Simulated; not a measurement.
# O3PbTi, PBE: a self-consistent calculation at fixed positions

Program: an electronic-structure code (development build), plane waves with its own PAW datasets. The cell is strained, with displaced atoms. It was generated, and needn't be a real material.

## Input

Lengths are in Å, energies in eV and positions fractional. Keys for the starting density, mixing and convergence are left out.

```yaml
crystal:
  lattice:
    - [3.94386056, 0.00974209, 0.01473195]
    - [0.00974209, 3.97602639, 0.04082485]
    - [0.01560329, 0.04323948, 4.23821606]
  atoms:
    - { symbol: O, position: [0.49426189, 0.00988226, 0.60346944] }
    - { symbol: O, position: [0.01280611, 0.50262786, 0.6088317] }
    - { symbol: O, position: [0.51940676, 0.48951159, 0.13560996] }
    - { symbol: Pb, position: [0.00468283, 0.00145836, 0.00018024] }
    - { symbol: Ti, position: [0.49983242, 0.49336202, 0.53877705] }
kpoints:
  mp_grid: { grid: [5, 5, 4], shift: [0.5, 0.5, 0.5] }
magnetization:
  spin_polarized: false
scf:
  occupations: { method: gaussian, width: 0.0853 }
  lower_state_search: "off"
hamiltonian:
  pseudopotentials: { kind: paw }
  xc: pbe
basis:
  ecutwfc: 420
```

## Result

- Free energy: -16112.3576 eV per cell, -3222.4715 eV per atom (its zero depends on the PAW datasets)
- Energy extrapolated to zero smearing: -16112.3576 eV per cell
- Valence electrons: 44
- k-points at the start of the run: 50
- Spin: not polarised

Electrons near each atom are the smooth valence density's integral over a sphere (radii in Å: O 0.95, Pb 1.40, Ti 1.40). The spheres may overlap, only waves up to 11 Å⁻¹ are summed, and the values aren't ionic charges.

| Atom | Electrons |
|---|---|
| O 1 | 5.68 |
| O 2 | 5.68 |
| O 3 | 5.71 |
| Pb 4 | 11.78 |
| Ti 5 | 12.13 |

Long-wave Fourier components of the smooth valence density, as the integral over the cell of the density times exp(-iG·r), in electrons:

| h k l | d, Å | Re | Im |
|---|---|---|---|
| 0 0 1 | 4.237 | -3.71 | 4.64 |
| 0 1 0 | 3.975 | -4.35 | -1.03 |
| 1 0 0 | 3.944 | -4.33 | -0.27 |
| 0 1 1 | 2.929 | 11.1 | 1.71 |
| 1 0 1 | 2.897 | 11.9 | 2.26 |
| 1 0 -1 | 2.876 | 10.4 | -1.15 |
| 0 1 -1 | 2.870 | 10.9 | -1.29 |
| 1 1 0 | 2.807 | 9.41 | 0.34 |
| 1 -1 0 | 2.793 | 9.31 | -1.37 |
| 1 1 1 | 2.361 | 7.67 | -6.98 |
| 1 -1 -1 | 2.342 | 8.45 | 5.70 |
| 1 -1 1 | 2.322 | 7.57 | -6.09 |
| 1 1 -1 | 2.319 | 8.49 | 4.97 |
| 0 0 2 | 2.119 | 10.3 | -12.0 |

This state isn't known to be the ground state.
